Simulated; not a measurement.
# Ag4Hg2Nd4, PBE +U: a self-consistent calculation at fixed positions

Program: an electronic-structure code (development build), plane waves with its own PAW datasets. The cell is a known structure type with other elements put in, at an estimated volume. It was generated, and needn't be a real material.

## Input

Lengths are in Å, energies in eV and positions fractional. Keys for the starting density, mixing and convergence are left out.

```yaml
crystal:
  lattice:
    - [4.322108, 0.0, 0.0]
    - [0.0, 8.565251, 0.0]
    - [-2.072919, 0.0, 6.729783]
  atoms:
    - { symbol: Ag, position: [0.6297, 0.1511, 0.4081] }
    - { symbol: Ag, position: [0.3703, 0.6511, 0.0919] }
    - { symbol: Ag, position: [0.3703, 0.8489, 0.5919] }
    - { symbol: Ag, position: [0.6297, 0.3489, 0.9081] }
    - { symbol: Hg, position: [0.0, 0.0, 0.0] }
    - { symbol: Hg, position: [0.0, 0.5, 0.5] }
    - { symbol: Nd, position: [0.2014, 0.3705, 0.2338], spin: 3.0 }
    - { symbol: Nd, position: [0.7986, 0.8705, 0.2662], spin: 3.0 }
    - { symbol: Nd, position: [0.7986, 0.6295, 0.7662], spin: 3.0 }
    - { symbol: Nd, position: [0.2014, 0.1295, 0.7338], spin: 3.0 }
kpoints:
  mp_grid: { grid: [4, 2, 3], shift: [0.5, 0.0, 0.0] }
magnetization:
  spin_polarized: true
scf:
  occupations: { method: fermi_dirac }
hamiltonian:
  pseudopotentials: { kind: paw }
  xc: pbe
  hubbard:
    sites: [{ species: Nd, l: f, u_eff: 4.5 }]
    projectors: all-electron-ortho-atomic
basis:
  ecutwfc: 420
```

## Result

- Free energy: -87305.5386 eV per cell, -8730.5539 eV per atom (its zero depends on the PAW datasets)
- Energy extrapolated to zero smearing: -87305.4062 eV per cell
- Valence electrons: 172
- k-points at the start of the run: 12
- Spin: collinear
- Total spin moment of the cell: about 13.3 μB

Electrons near each atom are the smooth valence density's integral over a sphere (radii in Å: Ag 1.40, Hg 1.40, Nd 1.40). The spheres may overlap, only waves up to 11 Å⁻¹ are summed, and the values aren't ionic charges. The spin moments are the program's own, from other spheres that don't overlap.

| Atom | Electrons | Spin moment, μB |
|---|---|---|
| Ag 1 | 18.19 | 0.01 |
| Ag 2 | 18.19 | 0.01 |
| Ag 3 | 18.19 | 0.01 |
| Ag 4 | 18.19 | 0.01 |
| Hg 5 | 18.86 | 0.01 |
| Hg 6 | 18.86 | 0.01 |
| Nd 7 | 11.68 | 3.01 |
| Nd 8 | 11.68 | 3.01 |
| Nd 9 | 11.68 | 3.01 |
| Nd 10 | 11.68 | 3.01 |

Long-wave Fourier components of the smooth valence density, as its integral over the cell times exp(-iG·r), in electrons:

| h k l | d, Å | Re | Im |
|---|---|---|---|
| 0 1 1 | 5.292 | -1.19 | 0.00 |
| 0 1 -1 | 5.292 | -1.19 | 0.00 |
| 0 2 0 | 4.283 | 9.41 | 0.00 |
| 1 0 0 | 4.131 | 0.03 | 0.00 |
| 1 1 0 | 3.721 | 11.5 | 0.00 |
| 1 -1 0 | 3.721 | -11.5 | 0.00 |
| 1 1 -1 | 3.698 | 13.0 | 0.00 |
| 1 -1 -1 | 3.698 | 13.0 | 0.00 |
| 0 2 1 | 3.613 | 2.17 | 0.00 |
| 0 2 -1 | 3.613 | -2.17 | 0.00 |
| 0 0 2 | 3.365 | 20.3 | 0.00 |
| 0 1 2 | 3.132 | 34.7 | 0.00 |
| 0 1 -2 | 3.132 | -34.7 | 0.00 |
| 1 0 -2 | 3.092 | 42.8 | 0.00 |

This state isn't known to be the ground state. An open f shell has many self-consistent states, and a run often ends in a higher one.
